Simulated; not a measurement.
# O2, PBEsol: a self-consistent calculation at fixed positions

Program: an electronic-structure code (development build), plane waves with its own PAW datasets. The system is an isolated atom, molecule or cluster in a periodic box.

## Input

Lengths are in Å, energies in eV and positions fractional. Keys for the starting density, mixing and convergence are left out.

```yaml
crystal:
  lattice:
    - [10.479702, 0.0, 0.0]
    - [0.0, 9.836051, 0.0]
    - [0.0, 0.0, 11.321928]
  atoms:
    - { symbol: O, position: [0.319321, 0.194054, 0.366607] }
    - { symbol: O, position: [0.476518, 0.216826, 0.437423] }
kpoints:
  mp_grid: { grid: [1, 1, 1], shift: [0.0, 0.0, 0.0] }
magnetization:
  spin_polarized: false
scf:
  occupations: { method: gaussian, width: 0.1655 }
  lower_state_search: "off"
hamiltonian:
  pseudopotentials: { kind: paw }
  xc: pbesol
basis:
  ecutwfc: 420
```

## Result

- Free energy: -1111.1368 eV per cell, -555.5684 eV per atom (its zero depends on the PAW datasets)
- Energy extrapolated to zero smearing: -1111.0435 eV per cell
- Valence electrons: 12
- k-points at the start of the run: 1
- Spin: not polarised

Electrons near each atom are the smooth valence density's integral over a sphere (radii in Å: O 0.95). The spheres may overlap, only waves up to 11 Å⁻¹ are summed, and the values aren't ionic charges.

| Atom | Electrons |
|---|---|
| O 1 | 5.04 |
| O 2 | 5.04 |

Long-wave Fourier components of the smooth valence density, as its integral over the cell times exp(-iG·r), in electrons:

| h k l | d, Å | Re | Im |
|---|---|---|---|
| 0 0 1 | 11.322 | -9.29 | -6.58 |
| 1 0 0 | 10.480 | -8.22 | -6.14 |
| 0 1 0 | 9.836 | 3.19 | -11.1 |
| 1 0 1 | 7.691 | 2.65 | 8.16 |
| 1 0 -1 | 7.691 | 10.9 | 0.28 |
| 0 1 1 | 7.425 | -8.41 | 6.73 |
| 0 1 -1 | 7.425 | 3.66 | 10.5 |
| 1 1 0 | 7.172 | -7.56 | 5.74 |
| 1 -1 0 | 7.172 | 3.62 | -9.57 |
| 1 1 1 | 6.059 | 7.74 | -0.26 |
| 1 1 -1 | 6.059 | 3.09 | -9.78 |
| 1 -1 1 | 6.059 | -7.25 | 4.89 |
| 1 -1 -1 | 6.059 | 2.68 | 10.3 |
| 0 0 2 | 5.661 | 3.23 | 9.16 |

This state isn't known to be the ground state.
